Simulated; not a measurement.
# Ni3Al3Tb3, PBE: a self-consistent calculation at fixed positions

Program: an electronic-structure code (development build), plane waves with its own PAW datasets. The cell is disordered. It was generated, and needn't be a real material.

## Input

Lengths are in Å, energies in eV and positions fractional. Keys for the starting density, mixing and convergence are left out.

```yaml
crystal:
  lattice:
    - [4.928539, 0.781517, -0.638008]
    - [-0.392868, 5.386796, 0.324885]
    - [-0.039695, -1.012153, 6.834312]
  atoms:
    - { symbol: Ni, position: [0.766912, 0.885795, 0.664163] }
    - { symbol: Al, position: [0.819782, 0.160382, 0.961352] }
    - { symbol: Al, position: [0.332272, 0.990348, 0.23984] }
    - { symbol: Al, position: [0.233453, 0.80222, 0.90877] }
    - { symbol: Ni, position: [0.931097, 0.482755, 0.769198] }
    - { symbol: Ni, position: [0.248513, 0.827572, 0.560725] }
    - { symbol: Tb, position: [0.860591, 0.200174, 0.374718] }
    - { symbol: Tb, position: [0.754704, 0.678467, 0.116419] }
    - { symbol: Tb, position: [0.414908, 0.323351, 0.659405] }
kpoints:
  mp_grid: { grid: [4, 4, 3], shift: [0.5, 0.0, 0.5] }
magnetization:
  spin_polarized: false
scf:
  occupations: { method: fermi_dirac }
  lower_state_search: "off"
hamiltonian:
  pseudopotentials: { kind: paw }
  xc: pbe
basis:
  ecutwfc: 420
```

## Result

- Free energy: -48947.5284 eV per cell, -5438.6143 eV per atom (its zero depends on the PAW datasets)
- Energy extrapolated to zero smearing: -48946.3268 eV per cell
- Valence electrons: 120
- k-points at the start of the run: 24
- Spin: not polarised

Electrons near each atom are the smooth valence density's integral over a sphere (radii in Å: Ni 1.38, Al 1.40, Tb 1.40). The spheres may overlap, only waves up to 11 Å⁻¹ are summed, and the values aren't ionic charges.

| Atom | Electrons |
|---|---|
| Ni 1 | 17.55 |
| Al 2 | 2.27 |
| Al 3 | 2.22 |
| Al 4 | 2.27 |
| Ni 5 | 17.72 |
| Ni 6 | 17.51 |
| Tb 7 | 17.06 |
| Tb 8 | 17.02 |
| Tb 9 | 17.00 |

Long-wave Fourier components of the smooth valence density, as its integral over the cell times exp(-iG·r), in electrons:

| h k l | d, Å | Re | Im |
|---|---|---|---|
| 0 0 1 | 6.807 | -26.6 | 28.2 |
| 0 1 0 | 5.380 | -1.79 | 8.77 |
| 1 0 0 | 4.961 | 13.6 | 24.4 |
| 0 1 -1 | 4.385 | -15.3 | 16.4 |
| 1 0 -1 | 4.326 | -7.14 | 15.2 |
| 0 1 1 | 4.074 | -20.5 | -0.06 |
| 1 1 0 | 3.768 | -7.28 | -0.41 |
| 1 0 1 | 3.753 | 9.68 | 12.9 |
| 1 1 -1 | 3.556 | -5.63 | 6.68 |
| 1 -1 0 | 3.537 | -2.35 | -3.99 |
| 0 0 2 | 3.404 | -14.1 | -29.8 |
| 1 -1 -1 | 3.213 | 3.31 | -3.69 |
| 1 1 1 | 3.088 | -40.2 | -22.3 |
| 1 -1 1 | 3.069 | 17.9 | -9.64 |

This state isn't known to be the ground state.
